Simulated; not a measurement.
# CLu, PBE: a self-consistent calculation at fixed positions

Program: an electronic-structure code (development build), plane waves with its own PAW datasets. The cell is a known structure type with other elements put in, then strained and with its atoms displaced. It was generated, and needn't be a real material.

## Input

Lengths are in Å, energies in eV and positions fractional. Keys for the starting density, mixing and convergence are left out.

```yaml
crystal:
  lattice:
    - [0.121167, 2.640902, 2.606037]
    - [2.673679, 0.084687, 2.642517]
    - [2.69196, 2.695662, 0.066407]
  atoms:
    - { symbol: C, position: [0.53997, 0.572199, 0.382934] }
    - { symbol: Lu, position: [0.051316, 0.003815, 0.952311] }
kpoints:
  mp_grid: { grid: [6, 6, 6], shift: [0.0, 0.5, 0.0] }
magnetization:
  spin_polarized: false
scf:
  occupations: { method: fermi_dirac }
  lower_state_search: "off"
hamiltonian:
  pseudopotentials: { kind: paw }
  xc: pbe
basis:
  ecutwfc: 420
```

## Result

- Free energy: -14983.0721 eV per cell, -7491.5361 eV per atom (its zero depends on the PAW datasets)
- Energy extrapolated to zero smearing: -14983.0415 eV per cell
- Valence electrons: 29
- k-points at the start of the run: 108
- Spin: not polarised

Electrons near each atom are the smooth valence density's integral over a sphere (radii in Å: C 1.06, Lu 1.40). The spheres may overlap, only waves up to 11 Å⁻¹ are summed, and the values aren't ionic charges.

| Atom | Electrons |
|---|---|
| C 1 | 3.47 |
| Lu 2 | 22.86 |

Long-wave Fourier components of the smooth valence density, as its integral over the cell times exp(-iG·r), in electrons:

| h k l | d, Å | Re | Im |
|---|---|---|---|
| 1 1 1 | 3.121 | 15.0 | -0.90 |
| 0 0 1 | 3.017 | 14.7 | 3.46 |
| 0 1 0 | 2.991 | 15.0 | 0.65 |
| 1 0 0 | 2.935 | 13.8 | -4.80 |
| 1 0 1 | 2.623 | 17.5 | 0.60 |
| 0 1 1 | 2.618 | 17.1 | 4.84 |
| 1 1 0 | 2.590 | 16.2 | -6.59 |
| 1 1 2 | 1.904 | 12.2 | 3.63 |
| 1 2 1 | 1.878 | 12.5 | -1.21 |
| 2 1 1 | 1.852 | 11.6 | -4.35 |
| 0 1 -1 | 1.834 | 11.1 | -4.44 |
| 1 0 -1 | 1.806 | 9.55 | -7.22 |
| 1 -1 0 | 1.806 | 11.5 | -3.11 |
| 1 2 2 | 1.620 | 8.98 | 2.05 |

This state isn't known to be the ground state.
